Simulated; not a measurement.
# NaBa7O8, PBE +U: a self-consistent calculation at fixed positions

Program: an electronic-structure code (development build), plane waves with its own PAW datasets. The cell is a crystal's, with a point defect. It was generated, and needn't be a real material.

## Input

Lengths are in Å, energies in eV and positions fractional. Keys for the starting density, mixing and convergence are left out.

```yaml
crystal:
  lattice:
    - [0.0, 5.58871515, 5.58871515]
    - [5.58871515, 0.0, 5.58871515]
    - [5.58871515, 5.58871515, 0.0]
  atoms:
    - { symbol: Na, position: [0.991431253, 0.008568747, 0.991431253] }
    - { symbol: Ba, position: [0.991300965, 0.008699035, 0.508436448] }
    - { symbol: Ba, position: [0.0, 0.5, 0.0] }
    - { symbol: Ba, position: [0.991300965, 0.491563552, 0.508436448] }
    - { symbol: Ba, position: [0.508436448, 0.008699035, 0.991300965] }
    - { symbol: Ba, position: [0.5, 0.0, 0.5] }
    - { symbol: Ba, position: [0.508436448, 0.491563552, 0.991300965] }
    - { symbol: Ba, position: [0.508568747, 0.491431253, 0.508568747] }
    - { symbol: O, position: [0.25, 0.25, 0.25] }
    - { symbol: O, position: [0.253831042, 0.253831042, 0.746168958] }
    - { symbol: O, position: [0.253831042, 0.746168958, 0.253831042], spin: -3.0 }
    - { symbol: O, position: [0.253831042, 0.746168958, 0.746168958] }
    - { symbol: O, position: [0.746168958, 0.253831042, 0.253831042] }
    - { symbol: O, position: [0.746168958, 0.253831042, 0.746168958] }
    - { symbol: O, position: [0.746168958, 0.746168958, 0.253831042] }
    - { symbol: O, position: [0.75, 0.75, 0.75] }
kpoints:
  mp_grid: { grid: [3, 3, 3], shift: [0.0, 0.0, 0.0] }
magnetization:
  spin_polarized: true
scf:
  occupations: { method: fermi_dirac }
hamiltonian:
  pseudopotentials: { kind: paw }
  xc: pbe
  hubbard:
    projectors: all-electron-ortho-atomic
    sites: [{ species: O, l: p, u_eff: 7.85 }]
basis:
  ecutwfc: 420
```

## Result

- Free energy: -47675.2247 eV per cell, -2979.7015 eV per atom (its zero depends on the PAW datasets)
- Valence electrons: 127
- Spin: collinear
- Total spin moment of the cell: about -1.0 μB

Electrons near each atom are the smooth valence density's integral over a sphere (radii in Å: Na 1.40, Ba 1.40, O 0.95). The spheres may overlap, only waves up to 11 Å⁻¹ are summed, and the values aren't ionic charges. The spin moments are the program's own, from other spheres that don't overlap.

| Atom | Electrons | Spin moment, μB |
|---|---|---|
| Na 1 | 8.14 | 0.00 |
| Ba 2 | 7.37 | 0.00 |
| Ba 3 | 7.37 | 0.00 |
| Ba 4 | 7.37 | 0.00 |
| Ba 5 | 7.37 | 0.00 |
| Ba 6 | 7.37 | 0.00 |
| Ba 7 | 7.37 | 0.00 |
| Ba 8 | 7.39 | -0.01 |
| O 9 | 5.68 | 0.00 |
| O 10 | 5.66 | 0.00 |
| O 11 | 5.44 | -0.92 |
| O 12 | 5.66 | 0.00 |
| O 13 | 5.66 | 0.00 |
| O 14 | 5.71 | -0.01 |
| O 15 | 5.66 | 0.00 |
| O 16 | 5.68 | 0.00 |

Long-wave Fourier components of the smooth valence density, as its integral over the cell times exp(-iG·r), in electrons:

| h k l | d, Å | Re | Im |
|---|---|---|---|
| 0 0 1 | 6.453 | -0.27 | 2.75 |
| 0 1 0 | 6.453 | -0.27 | -2.75 |
| 1 0 0 | 6.453 | -0.27 | 2.75 |
| 1 1 1 | 6.453 | -0.27 | 2.75 |
| 0 1 1 | 5.589 | 0.64 | 0.00 |
| 1 0 1 | 5.589 | 1.41 | 0.08 |
| 1 1 0 | 5.589 | 0.64 | 0.00 |
| 1 2 1 | 3.952 | 1.86 | 0.00 |
| 2 1 1 | 3.952 | 2.32 | 0.26 |
| 0 1 -1 | 3.952 | 2.32 | -0.26 |
| 1 0 -1 | 3.952 | 1.86 | 0.00 |
| 1 1 2 | 3.952 | 2.32 | 0.26 |
| 1 -1 0 | 3.952 | 2.32 | 0.26 |
| 0 1 2 | 3.370 | 2.96 | 0.05 |

This state isn't known to be the ground state.
